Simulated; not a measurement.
# Si2O6Na4, PBE: a self-consistent calculation at fixed positions

Program: an electronic-structure code (development build), plane waves with its own PAW datasets. The cell is strained, with displaced atoms. It was generated, and needn't be a real material.

## Input

Lengths are in Å, energies in eV and positions fractional. Keys for the starting density, mixing and convergence are left out.

```yaml
crystal:
  lattice:
    - [-0.05755, 6.114857, -0.053575]
    - [5.330959, -3.107283, -0.049777]
    - [0.070619, 0.042807, -4.855688]
  atoms:
    - { symbol: Si, position: [0.167632, 0.993982, 0.460183] }
    - { symbol: Si, position: [0.834686, 0.001848, 0.941976] }
    - { symbol: O, position: [0.423042, 0.268693, 0.501813] }
    - { symbol: O, position: [0.585682, 0.731745, 0.003525] }
    - { symbol: O, position: [0.15453, 0.739986, 0.491159] }
    - { symbol: O, position: [0.844205, 0.249434, 0.988039] }
    - { symbol: Na, position: [0.508874, 0.335075, 0.005511] }
    - { symbol: Na, position: [0.49143, 0.683039, 0.487745] }
    - { symbol: Na, position: [0.179449, 0.670599, 0.007421] }
    - { symbol: Na, position: [0.833564, 0.327598, 0.501826] }
    - { symbol: O, position: [0.074762, 0.999256, 0.093633] }
    - { symbol: O, position: [0.912497, 0.979336, 0.618572] }
kpoints:
  mp_grid: { grid: [4, 4, 4], shift: [0.5, 0.0, 0.5] }
magnetization:
  spin_polarized: false
scf:
  occupations: { method: fermi_dirac }
  lower_state_search: "off"
hamiltonian:
  pseudopotentials: { kind: paw }
  xc: pbe
basis:
  ecutwfc: 420
```

## Result

- Free energy: -10634.2668 eV per cell, -886.1889 eV per atom (its zero depends on the PAW datasets)
- Energy extrapolated to zero smearing: -10634.2668 eV per cell
- Valence electrons: 80
- k-points at the start of the run: 32
- Spin: not polarised

Electrons near each atom are the smooth valence density's integral over a sphere (radii in Å: Si 1.40, O 0.95, Na 1.40). The spheres may overlap, only waves up to 11 Å⁻¹ are summed, and the values aren't ionic charges.

| Atom | Electrons |
|---|---|
| Si 1 | 6.71 |
| Si 2 | 7.73 |
| O 3 | 5.78 |
| O 4 | 5.83 |
| O 5 | 5.88 |
| O 6 | 5.89 |
| Na 7 | 8.42 |
| Na 8 | 8.42 |
| Na 9 | 8.39 |
| Na 10 | 8.39 |
| O 11 | 5.86 |
| O 12 | 5.95 |

Long-wave Fourier components of the smooth valence density, as the integral over the cell of the density times exp(-iG·r), in electrons:

| h k l | d, Å | Re | Im |
|---|---|---|---|
| 1 -1 0 | 5.340 | 0.28 | 0.89 |
| 0 1 0 | 5.300 | -0.40 | 1.19 |
| 1 0 0 | 5.252 | 0.18 | 0.41 |
| 0 0 1 | 4.854 | 0.56 | -0.18 |
| 0 1 1 | 3.633 | 1.15 | 0.59 |
| 1 0 1 | 3.619 | -4.51 | 1.38 |
| 1 -1 1 | 3.594 | -1.79 | 0.33 |
| 1 -1 -1 | 3.590 | 4.83 | -0.75 |
| 0 1 -1 | 3.528 | -1.04 | -1.85 |
| 1 0 -1 | 3.513 | 4.69 | -1.36 |
| 1 -2 0 | 3.085 | 26.4 | -0.10 |
| 2 -1 0 | 3.057 | -23.7 | 1.04 |
| 1 1 0 | 3.034 | 27.0 | 0.55 |
| 2 -2 0 | 2.670 | 9.83 | -2.40 |

This state isn't known to be the ground state.
